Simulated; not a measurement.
# Y4As4, r2SCAN: a self-consistent calculation at fixed positions

Program: an electronic-structure code (development build), plane waves with its own PAW datasets. The cell is a known structure type with other elements put in, at an estimated volume, with no exact symmetry. It was generated, and needn't be a real material.

## Input

Lengths are in Å, energies in eV and positions fractional. Keys for the starting density, mixing and convergence are left out.

```yaml
crystal:
  lattice:
    - [2.0690762, 3.58441363, -0.00026049]
    - [-2.0697705, 3.58481438, -0.00016331]
    - [-0.00032861, -0.00082655, 13.99641624]
  atoms:
    - { symbol: "Y", position: [0.33067, 0.286806, 0.128752] }
    - { symbol: "Y", position: [0.671414, 0.704685, 0.613678] }
    - { symbol: "Y", position: [0.307966, 0.37529, 0.383429] }
    - { symbol: "Y", position: [0.657242, 0.651278, 0.888631] }
    - { symbol: As, position: [0.029181, 0.022289, 0.993883] }
    - { symbol: As, position: [0.991632, 0.977181, 0.49717] }
    - { symbol: As, position: [0.651606, 0.662606, 0.253585] }
    - { symbol: As, position: [0.378699, 0.291851, 0.74457] }
kpoints:
  mp_grid: { grid: [5, 5, 2], shift: [0.0, 0.0, 0.0] }
magnetization:
  spin_polarized: false
scf:
  occupations: { method: fermi_dirac }
  lower_state_search: "off"
hamiltonian:
  pseudopotentials: { kind: paw }
  xc: r2scan
basis:
  ecutwfc: 500
```

## Result

- Free energy: -34910.2325 eV per cell, -4363.7791 eV per atom (its zero depends on the PAW datasets)
- Energy extrapolated to zero smearing: -34910.2157 eV per cell
- Valence electrons: 104
- k-points at the start of the run: 26
- Spin: not polarised

Electrons near each atom are the smooth valence density's integral over a sphere (radii in Å: Y 1.40, As 1.40). The spheres may overlap, only waves up to 11 Å⁻¹ are summed, and the values aren't ionic charges.

| Atom | Electrons |
|---|---|
| Y 1 | 8.76 |
| Y 2 | 8.82 |
| Y 3 | 8.82 |
| Y 4 | 8.81 |
| As 5 | 14.36 |
| As 6 | 14.40 |
| As 7 | 14.25 |
| As 8 | 14.14 |

Long-wave Fourier components of the smooth valence density, as the integral over the cell of the density times exp(-iG·r), in electrons:

| h k l | d, Å | Re | Im |
|---|---|---|---|
| 0 0 1 | 13.996 | -1.31 | -0.66 |
| 0 0 2 | 6.998 | 3.31 | 1.17 |
| 0 0 3 | 4.665 | 1.11 | 2.63 |
| 0 1 0 | 3.585 | 2.38 | -0.62 |
| 1 1 0 | 3.585 | -1.84 | -2.21 |
| 1 0 0 | 3.584 | -3.94 | -0.64 |
| 0 0 4 | 3.499 | 20.9 | 5.25 |
| 0 1 -1 | 3.473 | -5.11 | -8.20 |
| 1 1 -1 | 3.473 | 6.95 | -8.23 |
| 0 1 1 | 3.473 | 7.22 | -0.88 |
| 1 1 1 | 3.472 | -6.46 | -8.37 |
| 1 0 -1 | 3.472 | -2.99 | -0.35 |
| 1 0 1 | 3.472 | 1.83 | -4.01 |
| 1 1 -2 | 3.191 | 27.4 | -7.06 |

This state isn't known to be the ground state.
